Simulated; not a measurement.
# Ni2Si2CaCuC2N2S2, r2SCAN: a self-consistent calculation at fixed positions

Program: an electronic-structure code (development build), plane waves with its own PAW datasets. The cell is a stack of two films. It was generated, and needn't be a real material.

## Input

Lengths are in Å, energies in eV and positions fractional. Keys for the starting density, mixing and convergence are left out.

```yaml
crystal:
  lattice:
    - [4.06968, -0.005111, -0.003712]
    - [1.874924, 5.318612, 0.036798]
    - [-0.009476, 0.07459, 10.315906]
  atoms:
    - { symbol: Ni, position: [0.454082, 0.560275, 0.13701] }
    - { symbol: Ni, position: [0.878274, 0.723164, 0.320919] }
    - { symbol: Si, position: [0.044693, 0.351637, 0.180488] }
    - { symbol: Si, position: [0.295445, 0.916072, 0.277992] }
    - { symbol: Ca, position: [0.73475, 0.000816, 0.054619] }
    - { symbol: Cu, position: [0.019229, 0.425735, 0.69607] }
    - { symbol: C, position: [0.271384, 0.878698, 0.585895] }
    - { symbol: C, position: [0.80203, 0.970392, 0.818335] }
    - { symbol: "N", position: [0.866408, 0.763393, 0.783356] }
    - { symbol: "N", position: [0.165113, 0.102138, 0.596491] }
    - { symbol: S, position: [0.351299, 0.592821, 0.527027] }
    - { symbol: S, position: [0.744083, 0.265923, 0.852584] }
kpoints:
  mp_grid: { grid: [5, 4, 2], shift: [0.0, 0.5, 0.0] }
magnetization:
  spin_polarized: false
scf:
  occupations: { method: fermi_dirac }
  lower_state_search: "off"
hamiltonian:
  pseudopotentials: { kind: paw }
  xc: r2scan
basis:
  ecutwfc: 500
```

## Result

- Free energy: -24503.5804 eV per cell, -2041.9650 eV per atom (its zero depends on the PAW datasets)
- Energy extrapolated to zero smearing: -24503.5107 eV per cell
- Valence electrons: 103
- k-points at the start of the run: 20
- Spin: not polarised

Electrons near each atom are the smooth valence density's integral over a sphere (radii in Å: Ni 1.38, Si 1.40, Ca 1.40, Cu 1.40, C 1.06, N 1.02, S 1.32). The spheres may overlap, only waves up to 11 Å⁻¹ are summed, and the values aren't ionic charges.

| Atom | Electrons |
|---|---|
| Ni 1 | 17.58 |
| Ni 2 | 17.50 |
| Si 3 | 3.28 |
| Si 4 | 3.32 |
| Ca 5 | 8.55 |
| Cu 6 | 18.58 |
| C 7 | 4.74 |
| C 8 | 4.92 |
| N 9 | 5.33 |
| N 10 | 5.28 |
| S 11 | 5.61 |
| S 12 | 5.77 |

Long-wave Fourier components of the smooth valence density, as its integral over the cell times exp(-iG·r), in electrons:

| h k l | d, Å | Re | Im |
|---|---|---|---|
| 0 0 1 | 10.315 | 0.55 | -3.36 |
| 0 1 0 | 5.321 | -19.5 | 15.9 |
| 0 0 2 | 5.157 | -24.2 | -20.3 |
| 0 1 1 | 4.757 | 26.3 | -3.51 |
| 0 1 -1 | 4.701 | -21.5 | -6.38 |
| 1 0 0 | 3.840 | 15.7 | 8.83 |
| 1 1 0 | 3.760 | -7.83 | 6.51 |
| 0 1 2 | 3.730 | 6.04 | 10.2 |
| 0 1 -2 | 3.677 | 26.5 | -21.5 |
| 1 0 -1 | 3.606 | -21.3 | -8.06 |
| 1 0 1 | 3.591 | -13.2 | 29.5 |
| 1 1 1 | 3.537 | 25.6 | -3.55 |
| 1 1 -1 | 3.529 | 6.08 | 20.1 |
| 0 0 3 | 3.438 | 7.89 | -10.9 |

This state isn't known to be the ground state.
